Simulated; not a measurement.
# Pb4I4F4, a composed functional: a self-consistent calculation at fixed positions

Program: an electronic-structure code (development build), plane waves with its own PAW datasets. The cell is a slab in vacuum. It was generated, and needn't be a real material.

## Input

Lengths are in Å, energies in eV and positions fractional. Keys for the starting density, mixing and convergence are left out.

```yaml
crystal:
  lattice:
    - [4.242256, 0.0, 0.0]
    - [-0.97413, -8.369644, 0.0]
    - [0.0, 0.0, 20.487953]
  atoms:
    - { symbol: Pb, position: [0.241546, 0.163694, 0.051946] }
    - { symbol: Pb, position: [0.196831, 0.155746, 0.256469] }
    - { symbol: Pb, position: [0.729195, 0.830619, 0.155606] }
    - { symbol: Pb, position: [0.664819, 0.824891, 0.364094] }
    - { symbol: I, position: [0.241797, 0.669814, 0.052731] }
    - { symbol: I, position: [0.178283, 0.662418, 0.255676] }
    - { symbol: I, position: [0.710284, 0.325585, 0.153493] }
    - { symbol: I, position: [0.667823, 0.330209, 0.35858] }
    - { symbol: F, position: [0.709915, 0.004976, 0.052065] }
    - { symbol: F, position: [0.712949, 0.993568, 0.258628] }
    - { symbol: F, position: [0.217422, 0.992123, 0.148975] }
    - { symbol: F, position: [0.149688, 0.974976, 0.358415] }
kpoints:
  mp_grid: { grid: [4, 2, 1], shift: [0.0, 0.0, 0.0] }
magnetization:
  spin_polarized: false
scf:
  occupations: { method: gaussian, width: 0.1514 }
  lower_state_search: "off"
hamiltonian:
  pseudopotentials: { kind: paw }
  xc: { exchange: r2scan, correlation: pbesol }
basis:
  ecutwfc: 500
```

## Result

- Free energy: -81144.2360 eV per cell, -6762.0197 eV per atom (its zero depends on the PAW datasets)
- Energy extrapolated to zero smearing: -81144.2360 eV per cell
- Valence electrons: 152
- k-points at the start of the run: 6
- Spin: not polarised

Electrons near each atom are the smooth valence density's integral over a sphere (radii in Å: Pb 1.40, I 1.40, F 0.96). The spheres may overlap, only waves up to 11 Å⁻¹ are summed, and the values aren't ionic charges.

| Atom | Electrons |
|---|---|
| Pb 1 | 11.70 |
| Pb 2 | 11.77 |
| Pb 3 | 11.78 |
| Pb 4 | 11.69 |
| I 5 | 15.11 |
| I 6 | 15.13 |
| I 7 | 15.13 |
| I 8 | 15.11 |
| F 9 | 6.70 |
| F 10 | 6.74 |
| F 11 | 6.74 |
| F 12 | 6.72 |

Long-wave Fourier components of the smooth valence density, as the integral over the cell of the density times exp(-iG·r), in electrons:

| h k l | d, Å | Re | Im |
|---|---|---|---|
| 0 0 1 | 20.488 | 31.4 | -109 |
| 0 0 2 | 10.244 | -26.5 | -17.4 |
| 0 1 0 | 8.370 | 21.6 | 1.89 |
| 0 1 1 | 7.748 | 5.68 | -13.2 |
| 0 1 -1 | 7.748 | 4.62 | 17.6 |
| 0 0 3 | 6.829 | 19.7 | -19.8 |
| 0 1 2 | 6.481 | -2.62 | -2.49 |
| 0 1 -2 | 6.481 | -4.10 | 4.03 |
| 0 1 3 | 5.291 | 0.86 | -0.98 |
| 0 1 -3 | 5.291 | 4.56 | 5.71 |
| 0 0 4 | 5.122 | -14.1 | -26.3 |
| 0 1 4 | 4.369 | 0.67 | 2.82 |
| 0 1 -4 | 4.369 | -4.71 | 11.4 |
| 1 0 0 | 4.214 | -3.87 | -0.71 |

This state isn't known to be the ground state.
